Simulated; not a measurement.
# F2N2Ca4, r2SCAN: a self-consistent calculation at fixed positions

Program: an electronic-structure code (development build), plane waves with its own PAW datasets. The cell is a known structure type with other elements put in, at an estimated volume. It was generated, and needn't be a real material.

## Input

Lengths are in Å, energies in eV and positions fractional. Keys for the starting density, mixing and convergence are left out.

```yaml
crystal:
  lattice:
    - [1.701548, 2.947164, 0.0]
    - [-1.701548, 2.947164, 0.0]
    - [0.0, 0.0, 19.469869]
  atoms:
    - { symbol: F, position: [0.3333, 0.3334, 0.75] }
    - { symbol: F, position: [0.6666, 0.6667, 0.25] }
    - { symbol: "N", position: [0.0, 0.0, 0.0] }
    - { symbol: "N", position: [0.0, 0.0, 0.5] }
    - { symbol: Ca, position: [0.3333, 0.3334, 0.0826] }
    - { symbol: Ca, position: [0.6666, 0.6667, 0.5826] }
    - { symbol: Ca, position: [0.3333, 0.3334, 0.4174] }
    - { symbol: Ca, position: [0.6667, 0.6667, 0.9174] }
kpoints:
  mp_grid: { grid: [6, 6, 1], shift: [0.0, 0.0, 0.5] }
magnetization:
  spin_polarized: false
scf:
  occupations: { method: fermi_dirac }
  lower_state_search: "off"
hamiltonian:
  pseudopotentials: { kind: paw }
  xc: r2scan
basis:
  ecutwfc: 500
```

## Result

- Free energy: -9676.1356 eV per cell, -1209.5169 eV per atom (its zero depends on the PAW datasets)
- Energy extrapolated to zero smearing: -9676.1045 eV per cell
- Valence electrons: 64
- k-points at the start of the run: 20
- Spin: not polarised

Electrons near each atom are the smooth valence density's integral over a sphere (radii in Å: F 0.96, N 1.02, Ca 1.40). The spheres may overlap, only waves up to 11 Å⁻¹ are summed, and the values aren't ionic charges.

| Atom | Electrons |
|---|---|
| F 1 | 6.56 |
| F 2 | 6.56 |
| N 3 | 4.66 |
| N 4 | 4.66 |
| Ca 5 | 8.45 |
| Ca 6 | 8.45 |
| Ca 7 | 8.45 |
| Ca 8 | 8.45 |

Long-wave Fourier components of the smooth valence density, as its integral over the cell times exp(-iG·r), in electrons:

| h k l | d, Å | Re | Im |
|---|---|---|---|
| 0 0 2 | 9.735 | 14.5 | 0.00 |
| 0 0 4 | 4.867 | 9.18 | 0.00 |
| 0 0 6 | 3.245 | -28.1 | 0.00 |
| 0 1 0 | 2.947 | -9.56 | 0.01 |
| 1 0 0 | 2.947 | -9.56 | 0.00 |
| 1 1 0 | 2.947 | -9.56 | 0.00 |
| 0 1 1 | 2.914 | -0.10 | 0.00 |
| 0 1 -1 | 2.914 | 0.10 | 0.00 |
| 1 0 1 | 2.914 | -0.10 | 0.00 |
| 1 0 -1 | 2.914 | 0.11 | 0.00 |
| 1 1 1 | 2.914 | 0.10 | 0.00 |
| 1 1 -1 | 2.914 | -0.11 | 0.00 |
| 0 1 2 | 2.821 | 6.54 | 0.00 |
| 0 1 -2 | 2.821 | 6.54 | 0.00 |

This state isn't known to be the ground state.
